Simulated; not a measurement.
# Fe2P8, r2SCAN: a self-consistent calculation at fixed positions

Program: an electronic-structure code (development build), plane waves with its own PAW datasets. The cell is a known structure type with other elements put in, at an estimated volume. It was generated, and needn't be a real material.

## Input

Lengths are in Å, energies in eV and positions fractional. Keys for the starting density, mixing and convergence are left out.

```yaml
crystal:
  lattice:
    - [5.831587, 0.0, 0.0]
    - [-2.211068, 4.571781, 0.0]
    - [-1.727736, -1.265318, 5.397387]
  atoms:
    - { symbol: Fe, position: [0.2172, 0.2158, 0.7256] }
    - { symbol: Fe, position: [0.7828, 0.7842, 0.2744] }
    - { symbol: P, position: [0.4873, 0.9385, 0.3037] }
    - { symbol: P, position: [0.5127, 0.0615, 0.6963] }
    - { symbol: P, position: [0.0453, 0.6001, 0.1957] }
    - { symbol: P, position: [0.9547, 0.3999, 0.8043] }
    - { symbol: P, position: [0.4198, 0.299, 0.1522] }
    - { symbol: P, position: [0.5802, 0.701, 0.8478] }
    - { symbol: P, position: [0.1193, 0.2469, 0.3303] }
    - { symbol: P, position: [0.8807, 0.7531, 0.6697] }
kpoints:
  mp_grid: { grid: [4, 4, 4], shift: [0.0, 0.5, 0.5] }
magnetization:
  spin_polarized: false
scf:
  occupations: { method: fermi_dirac, width: 0.0166 }
  lower_state_search: "off"
hamiltonian:
  pseudopotentials: { kind: paw }
  xc: r2scan
basis:
  ecutwfc: 500
```

## Result

- Free energy: -15047.3816 eV per cell, -1504.7382 eV per atom (its zero depends on the PAW datasets)
- Energy extrapolated to zero smearing: -15047.3800 eV per cell
- Valence electrons: 72
- k-points at the start of the run: 32
- Spin: not polarised

Electrons near each atom are the smooth valence density's integral over a sphere (radii in Å: Fe 1.40, P 1.39). The spheres may overlap, only waves up to 11 Å⁻¹ are summed, and the values aren't ionic charges.

| Atom | Electrons |
|---|---|
| Fe 1 | 16.62 |
| Fe 2 | 16.62 |
| P 3 | 4.98 |
| P 4 | 4.98 |
| P 5 | 5.04 |
| P 6 | 5.04 |
| P 7 | 4.91 |
| P 8 | 4.91 |
| P 9 | 5.09 |
| P 10 | 5.09 |

Long-wave Fourier components of the smooth valence density, as the integral over the cell of the density times exp(-iG·r), in electrons:

| h k l | d, Å | Re | Im |
|---|---|---|---|
| 0 0 1 | 5.397 | -3.71 | 0.00 |
| 1 0 0 | 4.891 | 4.55 | 0.00 |
| 1 -1 0 | 4.546 | 24.7 | 0.00 |
| 1 0 -1 | 4.537 | -20.4 | 0.00 |
| 0 1 0 | 4.451 | 4.80 | 0.00 |
| 0 1 -1 | 3.898 | -26.0 | 0.00 |
| 1 -1 -1 | 3.672 | -3.89 | 0.00 |
| 1 -1 1 | 3.310 | -2.96 | 0.00 |
| 1 0 1 | 3.106 | 16.3 | 0.00 |
| 0 1 1 | 3.104 | 16.4 | 0.00 |
| 1 1 -1 | 2.840 | -6.37 | 0.00 |
| 1 0 -2 | 2.840 | 2.06 | 0.00 |
| 2 -1 -1 | 2.794 | -27.2 | 0.00 |
| 2 -1 0 | 2.775 | 4.29 | 0.00 |

This state isn't known to be the ground state. Spin polarisation was switched off, and a magnetic state may lie much lower.
